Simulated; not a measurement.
# Te3Sr4Mn2, PBE with spin-orbit coupling: a self-consistent calculation at fixed positions

Program: an electronic-structure code (development build), plane waves with its own PAW datasets. The cell is a crystal's, with a point defect. It was generated, and needn't be a real material.

## Input

Lengths are in Å, energies in eV and positions fractional. Keys for the starting density, mixing and convergence are left out.

```yaml
crystal:
  lattice:
    - [-0.188559, -0.041738, 6.806532]
    - [7.503676, -0.057566, -0.205157]
    - [3.791827, 6.902838, -3.548672]
  atoms:
    - { symbol: Te, position: [0.91966, 0.320128, 0.785402] }
    - { symbol: Te, position: [0.116762, 0.673553, 0.213664] }
    - { symbol: Te, position: [0.380132, 0.899631, 0.797208] }
    - { symbol: Sr, position: [0.155556, 0.167657, 0.326892] }
    - { symbol: Sr, position: [0.847913, 0.822329, 0.696694] }
    - { symbol: Sr, position: [0.360222, 0.459384, 0.724997] }
    - { symbol: Sr, position: [0.650515, 0.531169, 0.289247] }
    - { symbol: Mn, position: [0.253357, 0.981822, 0.001373] }
    - { symbol: Mn, position: [0.742376, 0.973638, 0.990572] }
kpoints:
  mp_grid: { grid: [3, 3, 3], shift: [0.5, 0.0, 0.0] }
magnetization:
  noncollinear: true
  spin_orbit: true
scf:
  occupations: { method: fermi_dirac }
hamiltonian:
  pseudopotentials: { kind: paw_fr }
  xc: pbe
basis:
  ecutwfc: 420
```

## Result

- Free energy: -42926.1421 eV per cell, -4769.5713 eV per atom (its zero depends on the PAW datasets)
- Energy extrapolated to zero smearing: -42925.8146 eV per cell
- Valence electrons: 118
- k-points at the start of the run: 14
- Spin: spinor wavefunctions, with every site's spin moment under 0.01 μB

Electrons near each atom are the smooth valence density's integral over a sphere (radii in Å: Te 1.40, Sr 1.40, Mn 1.40). The spheres may overlap, only waves up to 11 Å⁻¹ are summed, and the values aren't ionic charges.

| Atom | Electrons |
|---|---|
| Te 1 | 14.11 |
| Te 2 | 14.14 |
| Te 3 | 14.23 |
| Sr 4 | 7.96 |
| Sr 5 | 7.96 |
| Sr 6 | 7.97 |
| Sr 7 | 7.97 |
| Mn 8 | 14.21 |
| Mn 9 | 14.16 |

Long-wave Fourier components of the smooth valence density, as its integral over the cell times exp(-iG·r), in electrons:

| h k l | d, Å | Re | Im |
|---|---|---|---|
| 0 0 1 | 6.910 | 28.6 | 14.9 |
| 0 1 0 | 6.633 | 18.1 | 11.7 |
| 0 1 1 | 6.544 | 35.0 | 18.9 |
| 1 0 -1 | 6.132 | 6.50 | 4.77 |
| 1 0 0 | 6.069 | 10.6 | -11.7 |
| 1 -1 -1 | 5.179 | 1.54 | 10.5 |
| 1 1 0 | 4.903 | -0.60 | -13.3 |
| 1 -1 0 | 4.147 | -10.9 | 0.27 |
| 1 -1 -2 | 4.142 | 14.5 | 2.96 |
| 1 1 -1 | 4.036 | -12.0 | 2.28 |
| 1 1 1 | 3.961 | 11.7 | -6.75 |
| 0 1 -1 | 3.953 | 17.7 | -3.70 |
| 0 1 2 | 3.897 | 43.1 | 3.52 |
| 1 0 -2 | 3.837 | -8.77 | 11.1 |

A later search on this cell and these settings reached a state 317 meV per atom lower, so the state above isn't the ground state.
